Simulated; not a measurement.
# Sn2Zr2F12, a composed functional: a self-consistent calculation at fixed positions

Program: an electronic-structure code (development build), plane waves with its own PAW datasets. The cell matches entry 1567866 of the Crystallography Open Database, at 1.040 times its volume per atom.

## Input

Lengths are in Å, energies in eV and positions fractional. Keys for the starting density, mixing and convergence are left out.

```yaml
crystal:
  lattice:
    - [6.69995862, 0.0, 0.0]
    - [0.0, 5.32022456, 0.0]
    - [-2.90912509, 0.0, 6.46133232]
  atoms:
    - { symbol: Sn, position: [0.75, 0.031, 0.25] }
    - { symbol: Sn, position: [0.25, 0.969, 0.75] }
    - { symbol: Zr, position: [0.75, 0.48265, 0.75] }
    - { symbol: Zr, position: [0.25, 0.51735, 0.25] }
    - { symbol: F, position: [0.6795, 0.205, 0.9173] }
    - { symbol: F, position: [0.8205, 0.205, 0.5827] }
    - { symbol: F, position: [0.3205, 0.795, 0.0827] }
    - { symbol: F, position: [0.1795, 0.795, 0.4173] }
    - { symbol: F, position: [0.9184, 0.6849, 0.0332] }
    - { symbol: F, position: [0.5816, 0.6849, 0.4668] }
    - { symbol: F, position: [0.0816, 0.3151, 0.9668] }
    - { symbol: F, position: [0.4184, 0.3151, 0.5332] }
    - { symbol: F, position: [0.5101, 0.6842, 0.8082] }
    - { symbol: F, position: [0.9899, 0.6842, 0.6918] }
    - { symbol: F, position: [0.4899, 0.3158, 0.1918] }
    - { symbol: F, position: [0.0101, 0.3158, 0.3082] }
kpoints:
  mp_grid: { grid: [3, 4, 3], shift: [0.5, 0.0, 0.0] }
magnetization:
  spin_polarized: false
scf:
  occupations: { method: gaussian, width: 0.0112 }
  lower_state_search: "off"
hamiltonian:
  pseudopotentials: { kind: paw }
  xc: { exchange: { pbe: 0.5, rpw86: 0.5 }, correlation: lda }
basis:
  ecutwfc: 420
```

## Result

- Free energy: -30581.2628 eV per cell, -1911.3289 eV per atom (its zero depends on the PAW datasets)
- Energy extrapolated to zero smearing: -30581.2628 eV per cell
- Valence electrons: 136
- k-points at the start of the run: 15
- Spin: not polarised

Electrons near each atom are the smooth valence density's integral over a sphere (radii in Å: Sn 1.40, Zr 1.40, F 0.96). The spheres may overlap, only waves up to 11 Å⁻¹ are summed, and the values aren't ionic charges.

| Atom | Electrons |
|---|---|
| Sn 1 | 11.92 |
| Sn 2 | 11.92 |
| Zr 3 | 10.02 |
| Zr 4 | 10.02 |
| F 5 | 6.74 |
| F 6 | 6.74 |
| F 7 | 6.74 |
| F 8 | 6.74 |
| F 9 | 6.75 |
| F 10 | 6.75 |
| F 11 | 6.75 |
| F 12 | 6.75 |
| F 13 | 6.75 |
| F 14 | 6.75 |
| F 15 | 6.75 |
| F 16 | 6.75 |

Long-wave Fourier components of the smooth valence density, as its integral over the cell times exp(-iG·r), in electrons:

| h k l | d, Å | Re | Im |
|---|---|---|---|
| 1 0 -1 | 5.779 | 9.48 | 0.00 |
| 0 1 0 | 5.320 | -9.38 | 0.00 |
| 0 1 1 | 4.107 | -6.67 | 0.00 |
| 0 1 -1 | 4.107 | 6.67 | 0.00 |
| 1 1 0 | 4.012 | 14.1 | 0.00 |
| 1 -1 0 | 4.012 | -14.1 | 0.00 |
| 1 1 -1 | 3.914 | -37.2 | 0.00 |
| 1 -1 -1 | 3.914 | -37.2 | 0.00 |
| 1 0 1 | 3.739 | -2.00 | 0.00 |
| 0 0 2 | 3.231 | -14.0 | 0.00 |
| 1 1 1 | 3.059 | 18.0 | 0.00 |
| 1 -1 1 | 3.059 | 18.0 | 0.00 |
| 2 0 0 | 3.055 | -8.56 | 0.00 |
| 1 1 -2 | 2.932 | -15.2 | 0.00 |

This state isn't known to be the ground state.
